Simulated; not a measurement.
# Cl8Na4Mn2, a composed functional +U: a self-consistent calculation at fixed positions

Program: an electronic-structure code (development build), plane waves with its own PAW datasets. The cell matches entry 2106200 of the Crystallography Open Database, at 1.039 times its volume per atom.

## Input

Lengths are in Å, energies in eV and positions fractional. Keys for the starting density, mixing and convergence are left out.

```yaml
crystal:
  lattice:
    - [7.019869, 0.0, 0.0]
    - [0.0, 12.013802, 0.0]
    - [0.0, 0.0, 3.910057]
  atoms:
    - { symbol: Cl, position: [0.1215, 0.1952, 0.0] }
    - { symbol: Cl, position: [0.8785, 0.8048, 0.0] }
    - { symbol: Cl, position: [0.6215, 0.3048, 0.0] }
    - { symbol: Cl, position: [0.3785, 0.6952, 0.0] }
    - { symbol: Na, position: [0.4186, 0.1818, 0.5] }
    - { symbol: Na, position: [0.5814, 0.8182, 0.5] }
    - { symbol: Na, position: [0.9186, 0.3182, 0.5] }
    - { symbol: Na, position: [0.0814, 0.6818, 0.5] }
    - { symbol: Mn, position: [0.0, 0.0, 0.0] }
    - { symbol: Mn, position: [0.5, 0.5, 0.0] }
    - { symbol: Cl, position: [0.2399, 0.9551, 0.5] }
    - { symbol: Cl, position: [0.7601, 0.0449, 0.5] }
    - { symbol: Cl, position: [0.7399, 0.5449, 0.5] }
    - { symbol: Cl, position: [0.2601, 0.4551, 0.5] }
kpoints:
  mp_grid: { grid: [3, 2, 5], shift: [0.5, 0.5, 0.0] }
magnetization:
  spin_polarized: false
scf:
  occupations: { method: fermi_dirac }
  lower_state_search: "off"
hamiltonian:
  pseudopotentials: { kind: paw }
  xc: { exchange: { slater: 0.52, b88: 0.48 }, correlation: pbe }
  hubbard:
    projectors: all-electron-ortho-atomic
    sites: [{ species: Mn, l: d, u_eff: 3.51 }]
basis:
  ecutwfc: 420
```

## Result

- Free energy: -22037.2537 eV per cell, -1574.0895 eV per atom (its zero depends on the PAW datasets)
- Energy extrapolated to zero smearing: -22037.1227 eV per cell
- Valence electrons: 122
- k-points at the start of the run: 6
- Spin: not polarised

Electrons near each atom are the smooth valence density's integral over a sphere (radii in Å: Cl 1.28, Na 1.40, Mn 1.40). The spheres may overlap, only waves up to 11 Å⁻¹ are summed, and the values aren't ionic charges.

| Atom | Electrons |
|---|---|
| Cl 1 | 6.19 |
| Cl 2 | 6.19 |
| Cl 3 | 6.19 |
| Cl 4 | 6.19 |
| Na 5 | 8.21 |
| Na 6 | 8.21 |
| Na 7 | 8.21 |
| Na 8 | 8.21 |
| Mn 9 | 13.90 |
| Mn 10 | 13.90 |
| Cl 11 | 6.15 |
| Cl 12 | 6.15 |
| Cl 13 | 6.15 |
| Cl 14 | 6.15 |

Eigenvalues of the Hubbard occupation matrices (for one spin):

- Mn 9 3d: 0.12 0.16 0.54 0.99 0.99
- Mn 10 3d: 0.12 0.16 0.54 0.99 0.99

Long-wave Fourier components of the smooth valence density, as its integral over the cell times exp(-iG·r), in electrons:

| h k l | d, Å | Re | Im |
|---|---|---|---|
| 1 1 0 | 6.061 | 22.5 | 0.00 |
| 1 -1 0 | 6.061 | 22.5 | 0.00 |
| 0 2 0 | 6.007 | 7.30 | 0.00 |
| 1 2 0 | 4.564 | -9.29 | 0.00 |
| 1 -2 0 | 4.564 | 9.29 | 0.00 |
| 0 0 1 | 3.910 | -5.71 | 0.00 |
| 2 0 0 | 3.510 | 20.8 | 0.00 |
| 1 3 0 | 3.478 | 35.8 | 0.00 |
| 1 -3 0 | 3.478 | 35.8 | 0.00 |
| 2 1 0 | 3.369 | 6.74 | 0.00 |
| 2 -1 0 | 3.369 | -6.74 | 0.00 |
| 1 1 1 | 3.286 | 34.5 | 0.00 |
| 1 1 -1 | 3.286 | 34.5 | 0.00 |
| 1 -1 1 | 3.286 | 34.5 | 0.00 |

This state isn't known to be the ground state.
